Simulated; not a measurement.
# IrRb2F6, BLYP: a self-consistent calculation at fixed positions

Program: an electronic-structure code (development build), plane waves with its own PAW datasets. The cell is strained, with displaced atoms. It was generated, and needn't be a real material.

## Input

Lengths are in Å, energies in eV and positions fractional. Keys for the starting density, mixing and convergence are left out.

```yaml
crystal:
  lattice:
    - [3.057295, 5.293745, 0.003779]
    - [-3.060297, 5.295478, -0.002417]
    - [0.004975, 0.000631, 4.887043]
  atoms:
    - { symbol: Ir, position: [0.998586, 0.997169, 0.499978] }
    - { symbol: Rb, position: [0.670801, 0.666644, 0.201268] }
    - { symbol: Rb, position: [0.341547, 0.341086, 0.794268] }
    - { symbol: F, position: [0.162387, 0.153469, 0.278344] }
    - { symbol: F, position: [0.692013, 0.151363, 0.276652] }
    - { symbol: F, position: [0.164265, 0.671901, 0.281171] }
    - { symbol: F, position: [0.308454, 0.842035, 0.718626] }
    - { symbol: F, position: [0.845983, 0.848435, 0.73368] }
    - { symbol: F, position: [0.839721, 0.314339, 0.721094] }
kpoints:
  mp_grid: { grid: [4, 4, 4], shift: [0.0, 0.0, 0.5] }
magnetization:
  spin_polarized: false
scf:
  occupations: { method: cold, width: 0.0595 }
  lower_state_search: "off"
hamiltonian:
  pseudopotentials: { kind: paw }
  xc: blyp
basis:
  ecutwfc: 420
```

## Result

- Free energy: -23388.5886 eV per cell, -2598.7321 eV per atom (its zero depends on the PAW datasets)
- Energy extrapolated to zero smearing: -23388.5908 eV per cell
- Valence electrons: 77
- k-points at the start of the run: 32
- Spin: not polarised

Electrons near each atom are the smooth valence density's integral over a sphere (radii in Å: Ir 1.40, Rb 1.40, F 0.96). The spheres may overlap, only waves up to 11 Å⁻¹ are summed, and the values aren't ionic charges.

| Atom | Electrons |
|---|---|
| Ir 1 | 16.20 |
| Rb 2 | 7.43 |
| Rb 3 | 7.44 |
| F 4 | 6.67 |
| F 5 | 6.70 |
| F 6 | 6.67 |
| F 7 | 6.70 |
| F 8 | 6.70 |
| F 9 | 6.68 |

Long-wave Fourier components of the smooth valence density, as its integral over the cell times exp(-iG·r), in electrons:

| h k l | d, Å | Re | Im |
|---|---|---|---|
| 0 1 0 | 5.298 | 16.0 | 0.27 |
| 1 0 0 | 5.296 | 16.2 | 0.09 |
| 1 1 0 | 5.295 | 17.2 | 1.27 |
| 0 0 1 | 4.887 | -16.2 | 0.08 |
| 0 1 -1 | 3.595 | -13.5 | 0.03 |
| 1 0 1 | 3.595 | -14.5 | 0.78 |
| 1 1 1 | 3.592 | -14.4 | 1.40 |
| 1 1 -1 | 3.591 | -14.2 | -1.26 |
| 0 1 1 | 3.589 | -14.2 | 0.22 |
| 1 0 -1 | 3.588 | -13.4 | 0.66 |
| 1 -1 0 | 3.059 | 7.70 | 0.42 |
| 1 2 0 | 3.058 | 7.67 | -0.26 |
| 2 1 0 | 3.057 | 7.82 | 0.13 |
| 0 2 0 | 2.649 | -8.11 | -0.20 |

This state isn't known to be the ground state.
